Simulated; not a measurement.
# PtW, PBE with spin-orbit coupling: a self-consistent calculation at fixed positions

Program: an electronic-structure code (development build), plane waves with its own PAW datasets. The cell is a known structure type with other elements put in, at an estimated volume. It was generated, and needn't be a real material.

## Input

Lengths are in Å, energies in eV and positions fractional. Keys for the starting density, mixing and convergence are left out.

```yaml
crystal:
  lattice:
    - [2.833176, 0.0, 0.0]
    - [0.0, 2.833176, 0.0]
    - [0.0, 0.0, 3.98031]
  atoms:
    - { symbol: Pt, position: [0.0, 0.0, 0.0] }
    - { symbol: W, position: [0.5, 0.5, 0.5] }
kpoints:
  mp_grid: { grid: [6, 6, 5], shift: [0.5, 0.5, 0.5] }
magnetization:
  noncollinear: true
  spin_orbit: true
scf:
  occupations: { method: fermi_dirac }
hamiltonian:
  pseudopotentials: { kind: paw_fr }
  xc: pbe
basis:
  ecutwfc: 420
```

## Result

- Free energy: -22967.3241 eV per cell, -11483.6620 eV per atom (its zero depends on the PAW datasets)
- Energy extrapolated to zero smearing: -22967.2883 eV per cell
- Valence electrons: 32
- k-points at the start of the run: 18
- Spin: spinor wavefunctions, with every site's spin moment under 0.01 μB

Electrons near each atom are the smooth valence density's integral over a sphere (radii in Å: Pt 1.40, W 1.40). The spheres may overlap, only waves up to 11 Å⁻¹ are summed, and the values aren't ionic charges.

| Atom | Electrons |
|---|---|
| Pt 1 | 17.18 |
| W 2 | 12.44 |

Long-wave Fourier components of the smooth valence density, as its integral over the cell times exp(-iG·r), in electrons:

| h k l | d, Å | Re | Im |
|---|---|---|---|
| 0 0 1 | 3.980 | 3.81 | 0.00 |
| 0 1 0 | 2.833 | 3.45 | 0.00 |
| 1 0 0 | 2.833 | 3.45 | 0.00 |
| 0 1 1 | 2.308 | 13.0 | 0.00 |
| 0 1 -1 | 2.308 | 13.0 | 0.00 |
| 1 0 1 | 2.308 | 13.0 | 0.00 |
| 1 0 -1 | 2.308 | 13.0 | 0.00 |
| 1 1 0 | 2.003 | 10.1 | 0.00 |
| 1 -1 0 | 2.003 | 10.1 | 0.00 |
| 0 0 2 | 1.990 | 10.2 | 0.00 |
| 1 1 1 | 1.790 | 2.09 | 0.00 |
| 1 1 -1 | 1.790 | 2.09 | 0.00 |
| 1 -1 1 | 1.790 | 2.09 | 0.00 |
| 1 -1 -1 | 1.790 | 2.09 | 0.00 |

This state isn't known to be the ground state.
